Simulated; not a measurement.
# La2Fe2P2O2, PBE: a self-consistent calculation at fixed positions

Program: an electronic-structure code (development build), plane waves with its own PAW datasets. The cell is a known structure type with other elements put in, then strained and with its atoms displaced. It was generated, and needn't be a real material.

## Input

Lengths are in Å, energies in eV and positions fractional. Keys for the starting density, mixing and convergence are left out.

```yaml
crystal:
  lattice:
    - [4.033167, -0.029374, -8.8e-05]
    - [-0.029374, 3.998507, -0.006012]
    - [-0.000191, -0.013022, 8.708301]
  atoms:
    - { symbol: La, position: [0.266425, 0.261721, 0.140198] }
    - { symbol: La, position: [0.80005, 0.665315, 0.830498] }
    - { symbol: Fe, position: [0.784004, 0.246307, 0.495433] }
    - { symbol: Fe, position: [0.182327, 0.730882, 0.515725] }
    - { symbol: P, position: [0.253477, 0.279821, 0.675949] }
    - { symbol: P, position: [0.795983, 0.72166, 0.336113] }
    - { symbol: O, position: [0.731745, 0.255798, 0.024832] }
    - { symbol: O, position: [0.192422, 0.760505, 0.000146] }
  symmetry: { detect: false, time_reversal: true }
kpoints:
  mp_grid: { grid: [5, 5, 2], shift: [0.5, 0.0, 0.5] }
magnetization:
  spin_polarized: true
scf:
  occupations: { method: fermi_dirac }
  lower_state_search: "off"
hamiltonian:
  pseudopotentials: { kind: paw }
  xc: pbe
basis:
  ecutwfc: 420
```

## Result

- Free energy: -24115.0403 eV per cell, -3014.3800 eV per atom (its zero depends on the PAW datasets)
- Energy extrapolated to zero smearing: -24114.9695 eV per cell
- Valence electrons: 76
- k-points at the start of the run: 25
- Spin: collinear
- Total spin moment of the cell: about -0.1 μB

Electrons near each atom are the smooth valence density's integral over a sphere (radii in Å: La 1.40, Fe 1.40, P 1.39, O 0.95). The spheres may overlap, only waves up to 11 Å⁻¹ are summed, and the values aren't ionic charges. The spin moments are the program's own, from other spheres that don't overlap.

| Atom | Electrons | Spin moment, μB |
|---|---|---|
| La 1 | 8.42 | 0.00 |
| La 2 | 8.35 | 0.00 |
| Fe 3 | 15.55 | -2.31 |
| Fe 4 | 15.72 | 2.12 |
| P 5 | 4.68 | 0.00 |
| P 6 | 4.63 | 0.01 |
| O 7 | 5.72 | 0.01 |
| O 8 | 5.70 | 0.00 |

Long-wave Fourier components of the smooth valence density, as its integral over the cell times exp(-iG·r), in electrons:

| h k l | d, Å | Re | Im |
|---|---|---|---|
| 0 0 1 | 8.708 | -12.4 | 1.30 |
| 0 0 2 | 4.354 | 29.0 | -4.23 |
| 1 0 0 | 4.033 | 11.5 | 0.77 |
| 0 1 0 | 3.998 | -5.71 | -0.90 |
| 1 0 -1 | 3.660 | -4.61 | -3.49 |
| 1 0 1 | 3.659 | -8.57 | 0.04 |
| 0 1 -1 | 3.638 | 6.48 | 1.11 |
| 0 1 1 | 3.629 | -5.92 | -3.44 |
| 1 0 -2 | 2.959 | 18.5 | -1.20 |
| 1 0 2 | 2.959 | -3.83 | 1.31 |
| 0 1 -2 | 2.949 | 8.69 | 0.21 |
| 0 1 2 | 2.941 | -7.54 | -1.89 |
| 0 0 3 | 2.903 | -17.2 | -2.17 |
| 1 -1 0 | 2.860 | -20.5 | -6.61 |

This state isn't known to be the ground state.
